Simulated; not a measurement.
# F6CuNi, r2SCAN +U: a self-consistent calculation at fixed positions

Program: an electronic-structure code (development build), plane waves with its own PAW datasets. The cell is a known structure type with other elements put in, at an estimated volume. It was generated, and needn't be a real material.

## Input

Lengths are in Å, energies in eV and positions fractional. Keys for the starting density, mixing and convergence are left out.

```yaml
crystal:
  lattice:
    - [0.0, 3.98755736, 3.98755736]
    - [3.98755736, 0.0, 3.98755736]
    - [3.98755736, 3.98755736, 0.0]
  atoms:
    - { symbol: F, position: [0.24575, 0.75425, 0.24575] }
    - { symbol: F, position: [0.24575, 0.75425, 0.75425] }
    - { symbol: F, position: [0.75425, 0.24575, 0.75425] }
    - { symbol: F, position: [0.75425, 0.24575, 0.24575] }
    - { symbol: F, position: [0.24575, 0.24575, 0.75425] }
    - { symbol: F, position: [0.75425, 0.75425, 0.24575] }
    - { symbol: Cu, position: [0.0, 0.0, 0.0], spin: 1.0 }
    - { symbol: Ni, position: [0.5, 0.5, 0.5], spin: 2.0 }
kpoints:
  mp_grid: { grid: [4, 4, 4], shift: [0.0, 0.0, 0.0] }
magnetization:
  spin_polarized: true
scf:
  occupations: { method: fermi_dirac, width: 0.0557 }
hamiltonian:
  pseudopotentials: { kind: paw }
  xc: r2scan
  hubbard:
    projectors: atomic
    sites:
      - { species: Cu, l: d, u_eff: 6.2 }
      - { species: Ni, l: d, u_eff: 6.19 }
total_charge: 1
basis:
  ecutwfc: 500
```

## Result

- Free energy: -17325.2710 eV per cell, -2165.6589 eV per atom (its zero depends on the PAW datasets)
- Energy extrapolated to zero smearing: -17325.2281 eV per cell
- Valence electrons: 78
- k-points at the start of the run: 36 (the crystal's symmetry wasn't imposed)
- Spin: collinear
- Total spin moment of the cell: about -2.0 μB

Electrons near each atom are the smooth valence density's integral over a sphere (radii in Å: F 0.96, Cu 1.40, Ni 1.38). The spheres may overlap, only waves up to 11 Å⁻¹ are summed, and the values aren't ionic charges. The spin moments are the program's own, from other spheres that don't overlap.

| Atom | Electrons | Spin moment, μB |
|---|---|---|
| F 1 | 6.55 | -0.43 |
| F 2 | 6.57 | -0.40 |
| F 3 | 6.55 | -0.43 |
| F 4 | 6.57 | -0.40 |
| F 5 | 6.55 | -0.43 |
| F 6 | 6.55 | -0.43 |
| Cu 7 | 18.64 | -1.18 |
| Ni 8 | 17.09 | 1.70 |

Long-wave Fourier components of the smooth valence density, as its integral over the cell times exp(-iG·r), in electrons:

| h k l | d, Å | Re | Im |
|---|---|---|---|
| 0 0 1 | 4.604 | 1.97 | 0.00 |
| 0 1 0 | 4.604 | 1.97 | 0.00 |
| 1 0 0 | 4.604 | 1.97 | 0.00 |
| 1 1 1 | 4.604 | 1.97 | 0.00 |
| 0 1 1 | 3.988 | 42.4 | 0.00 |
| 1 0 1 | 3.988 | 42.3 | 0.00 |
| 1 1 0 | 3.988 | 42.3 | 0.00 |
| 0 1 -1 | 2.820 | 16.4 | 0.00 |
| 1 0 -1 | 2.820 | 16.3 | 0.00 |
| 1 1 2 | 2.820 | 16.3 | 0.00 |
| 1 2 1 | 2.820 | 16.3 | 0.00 |
| 1 -1 0 | 2.820 | 16.3 | 0.00 |
| 2 1 1 | 2.820 | 16.4 | 0.00 |
| 0 1 2 | 2.405 | 0.58 | 0.00 |

This state isn't known to be the ground state.
